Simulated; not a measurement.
# TmCd2, a composed functional: a self-consistent calculation at fixed positions

Program: an electronic-structure code (development build), plane waves with its own PAW datasets. The cell matches entry 1524584 of the Crystallography Open Database, at 1.039 times its volume per atom.

## Input

Lengths are in Å, energies in eV and positions fractional. Keys for the starting density, mixing and convergence are left out.

```yaml
crystal:
  lattice:
    - [2.47097, 4.279842, 0.0]
    - [-2.47097, 4.279842, 0.0]
    - [0.0, 0.0, 3.45632]
  atoms:
    - { symbol: Tm, position: [0.0, 0.0, 0.0] }
    - { symbol: Cd, position: [0.3333, 0.3334, 0.42] }
    - { symbol: Cd, position: [0.6667, 0.6666, 0.58] }
kpoints:
  mp_grid: { grid: [4, 4, 5], shift: [0.0, 0.0, 0.5] }
magnetization:
  spin_polarized: false
scf:
  occupations: { method: fermi_dirac }
  lower_state_search: "off"
hamiltonian:
  pseudopotentials: { kind: paw }
  xc: { exchange: rpbe, correlation: pbe }
basis:
  ecutwfc: 420
```

## Result

- Free energy: -29449.4144 eV per cell, -9816.4715 eV per atom (its zero depends on the PAW datasets)
- Energy extrapolated to zero smearing: -29449.2130 eV per cell
- Valence electrons: 63
- k-points at the start of the run: 27
- Spin: not polarised

Electrons near each atom are the smooth valence density's integral over a sphere (radii in Å: Tm 1.40, Cd 1.40). The spheres may overlap, only waves up to 11 Å⁻¹ are summed, and the values aren't ionic charges.

| Atom | Electrons |
|---|---|
| Tm 1 | 20.85 |
| Cd 2 | 18.81 |
| Cd 3 | 18.81 |

Long-wave Fourier components of the smooth valence density, as its integral over the cell times exp(-iG·r), in electrons:

| h k l | d, Å | Re | Im |
|---|---|---|---|
| 0 1 0 | 4.280 | 2.33 | 0.00 |
| 1 1 0 | 4.280 | 2.35 | 0.00 |
| 1 0 0 | 4.280 | 2.35 | 0.00 |
| 0 0 1 | 3.456 | -8.77 | 0.00 |
| 0 1 1 | 2.689 | 15.3 | 0.00 |
| 0 1 -1 | 2.689 | 36.0 | 0.00 |
| 1 0 1 | 2.689 | 15.3 | 0.00 |
| 1 0 -1 | 2.689 | 36.0 | 0.00 |
| 1 1 1 | 2.689 | 36.0 | 0.00 |
| 1 1 -1 | 2.689 | 15.3 | 0.00 |
| 1 2 0 | 2.471 | 36.9 | 0.00 |
| 1 -1 0 | 2.471 | 36.9 | 0.00 |
| 2 1 0 | 2.471 | 36.9 | 0.00 |
| 0 2 0 | 2.140 | 2.55 | 0.00 |

This state isn't known to be the ground state.
